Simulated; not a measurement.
# Lu2Si4N2, PBE: a self-consistent calculation at fixed positions

Program: an electronic-structure code (development build), plane waves with its own PAW datasets. The cell is a known structure type with other elements put in, at an estimated volume. It was generated, and needn't be a real material.

## Input

Lengths are in Å, energies in eV and positions fractional. Keys for the starting density, mixing and convergence are left out.

```yaml
crystal:
  lattice:
    - [3.831547, 0.0, 0.0]
    - [1.915773, -7.820955, 0.0]
    - [0.0, 0.0, -3.794517]
  atoms:
    - { symbol: Lu, position: [0.108, 0.784, 0.75] }
    - { symbol: Lu, position: [0.892, 0.216, 0.25] }
    - { symbol: Si, position: [0.2534, 0.4932, 0.25] }
    - { symbol: Si, position: [0.7466, 0.5068, 0.75] }
    - { symbol: Si, position: [0.4581, 0.0838, 0.75] }
    - { symbol: Si, position: [0.5419, 0.9162, 0.25] }
    - { symbol: "N", position: [0.6801, 0.6398, 0.25] }
    - { symbol: "N", position: [0.3199, 0.3602, 0.75] }
kpoints:
  mp_grid: { grid: [5, 3, 5], shift: [0.5, 0.5, 0.5] }
magnetization:
  spin_polarized: false
scf:
  occupations: { method: fermi_dirac }
  lower_state_search: "off"
hamiltonian:
  pseudopotentials: { kind: paw }
  xc: pbe
basis:
  ecutwfc: 420
```

## Result

- Free energy: -32773.0526 eV per cell, -4096.6316 eV per atom (its zero depends on the PAW datasets)
- Energy extrapolated to zero smearing: -32772.9538 eV per cell
- Valence electrons: 76
- k-points at the start of the run: 24
- Spin: not polarised

Electrons near each atom are the smooth valence density's integral over a sphere (radii in Å: Lu 1.40, Si 1.40, N 1.02). The spheres may overlap, only waves up to 11 Å⁻¹ are summed, and the values aren't ionic charges.

| Atom | Electrons |
|---|---|
| Lu 1 | 23.05 |
| Lu 2 | 23.05 |
| Si 3 | 3.60 |
| Si 4 | 3.60 |
| Si 5 | 3.72 |
| Si 6 | 3.72 |
| N 7 | 4.69 |
| N 8 | 4.69 |

Long-wave Fourier components of the smooth valence density, as its integral over the cell times exp(-iG·r), in electrons:

| h k l | d, Å | Re | Im |
|---|---|---|---|
| 0 1 0 | 7.821 | 3.10 | 0.00 |
| 0 2 0 | 3.910 | -31.5 | 0.00 |
| 1 0 0 | 3.721 | 23.2 | 0.00 |
| 1 1 0 | 3.721 | 23.2 | 0.00 |
| 0 1 1 | 3.414 | -29.1 | 0.00 |
| 0 1 -1 | 3.414 | 29.1 | 0.00 |
| 1 -1 0 | 3.087 | -10.6 | 0.00 |
| 1 2 0 | 3.087 | -10.6 | 0.00 |
| 0 2 1 | 2.723 | -17.8 | 0.00 |
| 0 2 -1 | 2.723 | 17.8 | 0.00 |
| 1 0 1 | 2.657 | 24.3 | 0.00 |
| 1 0 -1 | 2.657 | -24.3 | 0.00 |
| 1 1 1 | 2.657 | -24.3 | 0.00 |
| 1 1 -1 | 2.657 | 24.3 | 0.00 |

This state isn't known to be the ground state.
